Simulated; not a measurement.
# Rh4Pr2, PBE: a self-consistent calculation at fixed positions

Program: an electronic-structure code (development build), plane waves with its own PAW datasets. The cell matches entry 1538206 of the Crystallography Open Database, at 0.968 times its volume per atom.

## Input

Lengths are in Å, energies in eV and positions fractional. Keys for the starting density, mixing and convergence are left out.

```yaml
crystal:
  lattice:
    - [0.0, 3.74944289, 3.74944289]
    - [3.74944289, 0.0, 3.74944289]
    - [3.74944289, 3.74944289, 0.0]
  atoms:
    - { symbol: Rh, position: [0.625, 0.625, 0.625] }
    - { symbol: Rh, position: [0.125, 0.625, 0.625] }
    - { symbol: Rh, position: [0.625, 0.625, 0.125] }
    - { symbol: Rh, position: [0.625, 0.125, 0.625] }
    - { symbol: Pr, position: [0.0, 0.0, 0.0] }
    - { symbol: Pr, position: [0.25, 0.25, 0.25] }
kpoints:
  mp_grid: { grid: [4, 4, 4], shift: [0.0, 0.0, 0.0] }
magnetization:
  spin_polarized: true
scf:
  occupations: { method: fermi_dirac }
hamiltonian:
  pseudopotentials: { kind: paw }
  xc: pbe
basis:
  ecutwfc: 420
```

## Result

- Free energy: -39484.8166 eV per cell, -6580.8028 eV per atom (its zero depends on the PAW datasets)
- Energy extrapolated to zero smearing: -39484.6095 eV per cell
- Valence electrons: 94
- k-points at the start of the run: 8
- Spin: collinear
- Total spin moment of the cell: about 3.5 μB

Electrons near each atom are the smooth valence density's integral over a sphere (radii in Å: Rh 1.40, Pr 1.40). The spheres may overlap, only waves up to 11 Å⁻¹ are summed, and the values aren't ionic charges. The spin moments are the program's own, from other spheres that don't overlap.

| Atom | Electrons | Spin moment, μB |
|---|---|---|
| Rh 1 | 16.45 | -0.15 |
| Rh 2 | 16.45 | -0.15 |
| Rh 3 | 16.45 | -0.15 |
| Rh 4 | 16.45 | -0.15 |
| Pr 5 | 10.62 | 1.92 |
| Pr 6 | 10.62 | 1.92 |

Long-wave Fourier components of the smooth valence density, as its integral over the cell times exp(-iG·r), in electrons:

| h k l | d, Å | Re | Im |
|---|---|---|---|
| 0 0 1 | 4.330 | -10.7 | 10.7 |
| 0 1 0 | 4.330 | -10.7 | 10.7 |
| 1 0 0 | 4.330 | -10.7 | 10.7 |
| 1 1 1 | 4.330 | -10.7 | -10.7 |
| 0 1 -1 | 2.651 | 9.09 | 0.00 |
| 1 0 -1 | 2.651 | 9.09 | 0.00 |
| 1 1 2 | 2.651 | 9.09 | 0.00 |
| 1 2 1 | 2.651 | 9.09 | 0.00 |
| 1 -1 0 | 2.651 | 9.09 | 0.00 |
| 2 1 1 | 2.651 | 9.09 | 0.00 |
| 0 1 2 | 2.261 | 14.6 | 14.6 |
| 0 2 1 | 2.261 | 14.6 | 14.6 |
| 1 0 2 | 2.261 | 14.6 | 14.6 |
| 1 1 -1 | 2.261 | 14.6 | -14.6 |

This state isn't known to be the ground state. An open f shell has many self-consistent states, and a run often ends in a higher one.
